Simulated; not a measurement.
# Sb2K5, PBE: a self-consistent calculation at fixed positions

Program: an electronic-structure code (development build), plane waves with its own PAW datasets. The cell is a crystal's, with a point defect. It was generated, and needn't be a real material.

## Input

Lengths are in Å, energies in eV and positions fractional. Keys for the starting density, mixing and convergence are left out.

```yaml
crystal:
  lattice:
    - [2.995851, 5.180279, 0.04552]
    - [-3.087112, 5.232969, 0.048699]
    - [-0.005641, 0.096543, 10.951935]
  atoms:
    - { symbol: Sb, position: [0.287701, 0.366369, 0.247365] }
    - { symbol: Sb, position: [0.663847, 0.66777, 0.75565] }
    - { symbol: K, position: [0.968487, 0.994728, 0.249576] }
    - { symbol: K, position: [0.986739, 0.992366, 0.737087] }
    - { symbol: K, position: [0.341767, 0.373537, 0.575459] }
    - { symbol: K, position: [0.672298, 0.668278, 0.078428] }
    - { symbol: K, position: [0.297625, 0.337258, 0.9147] }
kpoints:
  mp_grid: { grid: [4, 4, 2], shift: [0.5, 0.0, 0.0] }
magnetization:
  spin_polarized: false
scf:
  occupations: { method: fermi_dirac }
  lower_state_search: "off"
hamiltonian:
  pseudopotentials: { kind: paw }
  xc: pbe
basis:
  ecutwfc: 420
```

## Result

- Free energy: -20659.9312 eV per cell, -2951.4187 eV per atom (its zero depends on the PAW datasets)
- Energy extrapolated to zero smearing: -20659.8037 eV per cell
- Valence electrons: 75
- k-points at the start of the run: 16
- Spin: not polarised

Electrons near each atom are the smooth valence density's integral over a sphere (radii in Å: Sb 1.40, K 1.40). The spheres may overlap, only waves up to 11 Å⁻¹ are summed, and the values aren't ionic charges.

| Atom | Electrons |
|---|---|
| Sb 1 | 13.04 |
| Sb 2 | 13.06 |
| K 3 | 7.84 |
| K 4 | 7.85 |
| K 5 | 7.81 |
| K 6 | 7.82 |
| K 7 | 7.83 |

Long-wave Fourier components of the smooth valence density, as its integral over the cell times exp(-iG·r), in electrons:

| h k l | d, Å | Re | Im |
|---|---|---|---|
| 0 0 1 | 10.951 | 7.27 | 4.13 |
| 0 0 2 | 5.475 | -28.3 | -6.17 |
| 0 1 0 | 5.292 | -12.8 | -2.71 |
| 1 0 0 | 5.212 | -4.83 | -5.84 |
| 1 1 0 | 5.205 | -9.54 | 8.07 |
| 0 1 1 | 4.783 | -14.3 | 4.37 |
| 0 1 -1 | 4.747 | 8.96 | 5.02 |
| 1 1 1 | 4.734 | 6.17 | -6.97 |
| 1 0 1 | 4.721 | -14.5 | 0.34 |
| 1 0 -1 | 4.691 | 10.4 | 9.29 |
| 1 1 -1 | 4.669 | -19.2 | -6.48 |
| 0 1 2 | 3.824 | -0.89 | -1.86 |
| 1 1 2 | 3.807 | -7.44 | 0.19 |
| 1 0 2 | 3.791 | -3.89 | -1.09 |

This state isn't known to be the ground state.
